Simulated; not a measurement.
# CuPt, a composed functional: a self-consistent calculation at fixed positions

Program: an electronic-structure code (development build), plane waves with its own PAW datasets. The cell is a known structure type with other elements put in, at an estimated volume. It was generated, and needn't be a real material.

## Input

Lengths are in Å, energies in eV and positions fractional. Keys for the starting density, mixing and convergence are left out.

```yaml
crystal:
  lattice:
    - [2.746027, 0.0, 0.0]
    - [0.0, 2.746027, 0.0]
    - [0.0, 0.0, 3.638682]
  atoms:
    - { symbol: Cu, position: [0.0, 0.0, 0.0] }
    - { symbol: Pt, position: [0.5, 0.5, 0.5] }
kpoints:
  mp_grid: { grid: [7, 7, 5], shift: [0.5, 0.5, 0.5] }
magnetization:
  spin_polarized: false
scf:
  occupations: { method: fermi_dirac }
  lower_state_search: "off"
hamiltonian:
  pseudopotentials: { kind: paw }
  xc: { exchange: r2scan, correlation: pbe }
basis:
  ecutwfc: 500
```

## Result

- Free energy: -19165.8953 eV per cell, -9582.9476 eV per atom (its zero depends on the PAW datasets)
- Energy extrapolated to zero smearing: -19165.8721 eV per cell
- Valence electrons: 37
- k-points at the start of the run: 30
- Spin: not polarised

Electrons near each atom are the smooth valence density's integral over a sphere (radii in Å: Cu 1.40, Pt 1.40). The spheres may overlap, only waves up to 11 Å⁻¹ are summed, and the values aren't ionic charges.

| Atom | Electrons |
|---|---|
| Cu 1 | 18.74 |
| Pt 2 | 17.17 |

Long-wave Fourier components of the smooth valence density, as the integral over the cell of the density times exp(-iG·r), in electrons:

| h k l | d, Å | Re | Im |
|---|---|---|---|
| 0 0 1 | 3.639 | 3.05 | 0.00 |
| 0 1 0 | 2.746 | 4.00 | 0.00 |
| 1 0 0 | 2.746 | 4.00 | 0.00 |
| 0 1 1 | 2.192 | 19.6 | 0.00 |
| 0 1 -1 | 2.192 | 19.6 | 0.00 |
| 1 0 1 | 2.192 | 19.6 | 0.00 |
| 1 0 -1 | 2.192 | 19.6 | 0.00 |
| 1 1 0 | 1.942 | 17.2 | 0.00 |
| 1 -1 0 | 1.942 | 17.2 | 0.00 |
| 0 0 2 | 1.819 | 15.8 | 0.00 |
| 1 1 1 | 1.713 | 5.26 | 0.00 |
| 1 1 -1 | 1.713 | 5.26 | 0.00 |
| 1 -1 1 | 1.713 | 5.26 | 0.00 |
| 1 -1 -1 | 1.713 | 5.26 | 0.00 |

This state isn't known to be the ground state.
